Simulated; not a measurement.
# Rb2Pt3Se4, a composed functional: a self-consistent calculation at fixed positions

Program: an electronic-structure code (development build), plane waves with its own PAW datasets. The cell is a known structure type with other elements put in, at an estimated volume. It was generated, and needn't be a real material.

## Input

Lengths are in Å, energies in eV and positions fractional. Keys for the starting density, mixing and convergence are left out.

```yaml
crystal:
  lattice:
    - [-3.339968, 5.665923, 0.0]
    - [3.339968, 0.0, 6.951732]
    - [3.339968, 5.665923, 0.0]
  atoms:
    - { symbol: Rb, position: [0.343, 0.686, 0.657] }
    - { symbol: Rb, position: [0.657, 0.314, 0.343] }
    - { symbol: Pt, position: [0.0, 0.0, 0.0] }
    - { symbol: Se, position: [0.29, 0.24, 0.05] }
    - { symbol: Se, position: [0.95, 0.24, 0.71] }
    - { symbol: Se, position: [0.71, 0.76, 0.95] }
    - { symbol: Se, position: [0.05, 0.76, 0.29] }
    - { symbol: Pt, position: [0.0, 0.0, 0.5] }
    - { symbol: Pt, position: [0.5, 0.0, 0.0] }
kpoints:
  mp_grid: { grid: [4, 3, 4], shift: [0.0, 0.5, 0.0] }
magnetization:
  spin_polarized: false
scf:
  occupations: { method: fermi_dirac }
  lower_state_search: "off"
hamiltonian:
  pseudopotentials: { kind: paw }
  xc: { exchange: r2scan, correlation: pbe }
basis:
  ecutwfc: 500
```

## Result

- Free energy: -66077.2728 eV per cell, -7341.9192 eV per atom (its zero depends on the PAW datasets)
- Energy extrapolated to zero smearing: -66077.2725 eV per cell
- Valence electrons: 136
- k-points at the start of the run: 17
- Spin: not polarised

Electrons near each atom are the smooth valence density's integral over a sphere (radii in Å: Rb 1.40, Pt 1.40, Se 1.40). The spheres may overlap, only waves up to 11 Å⁻¹ are summed, and the values aren't ionic charges.

| Atom | Electrons |
|---|---|
| Rb 1 | 7.46 |
| Rb 2 | 7.46 |
| Pt 3 | 16.96 |
| Se 4 | 15.13 |
| Se 5 | 15.13 |
| Se 6 | 15.13 |
| Se 7 | 15.13 |
| Pt 8 | 16.98 |
| Pt 9 | 16.98 |

Long-wave Fourier components of the smooth valence density, as its integral over the cell times exp(-iG·r), in electrons:

| h k l | d, Å | Re | Im |
|---|---|---|---|
| 0 1 0 | 6.952 | 46.8 | 0.00 |
| 1 0 1 | 5.666 | -32.2 | 0.00 |
| 0 0 1 | 5.317 | 27.4 | 0.00 |
| 0 1 1 | 5.317 | 27.4 | 0.00 |
| 1 0 0 | 5.317 | 27.4 | 0.00 |
| 1 -1 0 | 5.317 | 27.4 | 0.00 |
| 1 1 1 | 4.392 | -20.3 | 0.00 |
| 1 -1 1 | 4.392 | -20.3 | 0.00 |
| 0 1 -1 | 3.610 | 7.63 | 0.00 |
| 0 2 1 | 3.610 | 7.63 | 0.00 |
| 1 1 0 | 3.610 | 7.63 | 0.00 |
| 1 -2 0 | 3.610 | 7.63 | 0.00 |
| 0 2 0 | 3.476 | -17.1 | 0.00 |
| 1 -1 -1 | 3.340 | 43.8 | 0.00 |

This state isn't known to be the ground state.
